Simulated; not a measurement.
# BaLa2NiO5, a composed functional: a self-consistent calculation at fixed positions

Program: an electronic-structure code (development build), plane waves with its own PAW datasets. The cell is a known structure type with other elements put in, then strained and with its atoms displaced. It was generated, and needn't be a real material.

## Input

Lengths are in Å, energies in eV and positions fractional. Keys for the starting density, mixing and convergence are left out.

```yaml
crystal:
  lattice:
    - [-0.012588, 5.920799, -0.076083]
    - [3.935751, -0.008174, 0.078589]
    - [1.842591, 3.031119, -5.806679]
  atoms:
    - { symbol: Ba, position: [0.005377, 0.019901, 0.005964] }
    - { symbol: La, position: [0.697731, 0.218173, 0.599181] }
    - { symbol: La, position: [0.296958, 0.808087, 0.417966] }
    - { symbol: Ni, position: [0.501899, 0.525893, 0.003361] }
    - { symbol: O, position: [0.100402, 0.380078, 0.305998] }
    - { symbol: O, position: [0.583385, 0.346333, 0.300956] }
    - { symbol: O, position: [0.884887, 0.667332, 0.703958] }
    - { symbol: O, position: [0.412423, 0.6697, 0.722374] }
    - { symbol: O, position: [0.478986, 0.966838, 0.019557] }
kpoints:
  mp_grid: { grid: [4, 5, 3], shift: [0.5, 0.0, 0.5] }
magnetization:
  spin_polarized: false
scf:
  occupations: { method: fermi_dirac }
  lower_state_search: "off"
hamiltonian:
  pseudopotentials: { kind: paw }
  xc: { exchange: r2scan, correlation: pbe }
basis:
  ecutwfc: 500
```

## Result

- Free energy: -27191.4192 eV per cell, -3021.2688 eV per atom (its zero depends on the PAW datasets)
- Energy extrapolated to zero smearing: -27191.3380 eV per cell
- Valence electrons: 80
- k-points at the start of the run: 30
- Spin: not polarised

Electrons near each atom are the smooth valence density's integral over a sphere (radii in Å: Ba 1.40, La 1.40, Ni 1.38, O 0.95). The spheres may overlap, only waves up to 11 Å⁻¹ are summed, and the values aren't ionic charges.

| Atom | Electrons |
|---|---|
| Ba 1 | 7.33 |
| La 2 | 8.40 |
| La 3 | 8.40 |
| Ni 4 | 17.93 |
| O 5 | 5.70 |
| O 6 | 5.71 |
| O 7 | 5.71 |
| O 8 | 5.71 |
| O 9 | 5.82 |

Long-wave Fourier components of the smooth valence density, as its integral over the cell times exp(-iG·r), in electrons:

| h k l | d, Å | Re | Im |
|---|---|---|---|
| 0 0 1 | 5.803 | 9.28 | -0.28 |
| 1 0 1 | 5.329 | -20.6 | -0.48 |
| 1 0 0 | 5.219 | -20.6 | -0.57 |
| 0 1 0 | 3.772 | -13.5 | 3.83 |
| 0 1 1 | 3.680 | -14.4 | 3.83 |
| 1 -1 0 | 3.281 | 3.81 | 1.91 |
| 1 0 2 | 3.277 | -5.45 | -0.37 |
| 1 1 1 | 3.271 | 6.66 | -3.77 |
| 1 0 -1 | 3.201 | -7.09 | -0.79 |
| 2 0 1 | 2.960 | 11.2 | -0.62 |
| 1 -1 1 | 2.917 | 18.4 | 4.57 |
| 0 0 2 | 2.901 | 9.06 | -0.63 |
| 1 1 0 | 2.873 | 17.5 | -4.10 |
| 1 1 2 | 2.826 | 16.9 | -4.77 |

This state isn't known to be the ground state.
